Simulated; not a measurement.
# PdCoO2, PBE0: a self-consistent calculation at fixed positions

Program: an electronic-structure code (development build), plane waves with its own PAW datasets. The cell matches entry 4515175 of the Crystallography Open Database, at 0.977 times its volume per atom.

## Input

Lengths are in Å, energies in eV and positions fractional. Keys for the starting density, mixing and convergence are left out.

```yaml
crystal:
  lattice:
    - [1.411468, 2.444733, 0.0]
    - [-1.411468, 2.444733, 0.0]
    - [0.0, -1.629822, 5.91378]
  atoms:
    - { symbol: Pd, position: [0.0, 0.0, 0.0] }
    - { symbol: Co, position: [0.5, 0.5, 0.5] }
    - { symbol: O, position: [0.11215, 0.11215, 0.33645] }
    - { symbol: O, position: [0.88785, 0.88785, 0.66355] }
kpoints:
  mp_grid: { grid: [5, 5, 2], shift: [0, 0, 0] }
magnetization:
  spin_polarized: false
scf:
  occupations: { method: fermi_dirac }
hamiltonian:
  pseudopotentials: { kind: paw }
  xc: pbe0
basis:
  ecutwfc: 420
```

## Result

The hybrid ran on the mesh above. Its free energy and density were then corrected to a 7×7×3 mesh, by adding the change that a PBE run showed between the two meshes.

- Free energy: -13232.7020 eV per cell, -3308.1755 eV per atom (its zero depends on the PAW datasets)
- Valence electrons: 47
- k-points at the start of the run: 18
- Spin: not polarised

Electrons near each atom are the smooth valence density's integral over a sphere (radii in Å: Pd 1.40, Co 1.39, O 0.95). The spheres may overlap, only waves up to 11 Å⁻¹ are summed, and the values aren't ionic charges.

| Atom | Electrons |
|---|---|
| Pd 1 | 17.49 |
| Co 2 | 18.05 |
| O 3 | 5.81 |
| O 4 | 5.81 |

Long-wave Fourier components of the smooth valence density, as its integral over the cell times exp(-iG·r), in electrons:

| h k l | d, Å | Re | Im |
|---|---|---|---|
| 0 0 1 | 5.914 | -5.29 | 0.00 |
| 0 0 2 | 2.957 | 19.8 | 0.00 |
| 0 1 0 | 2.422 | 4.12 | 0.00 |
| 1 0 0 | 2.422 | 4.12 | 0.00 |
| 1 1 -1 | 2.422 | 4.10 | 0.00 |
| 0 1 -1 | 2.357 | 21.2 | 0.00 |
| 1 0 -1 | 2.357 | 21.2 | 0.00 |
| 1 1 0 | 2.357 | 21.1 | 0.00 |
| 0 1 1 | 2.141 | 12.0 | 0.00 |
| 1 0 1 | 2.141 | 12.0 | 0.00 |
| 1 1 -2 | 2.141 | 12.0 | 0.00 |
| 0 1 -2 | 2.013 | -7.72 | 0.00 |
| 1 0 -2 | 2.013 | -7.72 | 0.00 |
| 1 1 1 | 2.013 | -7.73 | 0.00 |

This state isn't known to be the ground state.
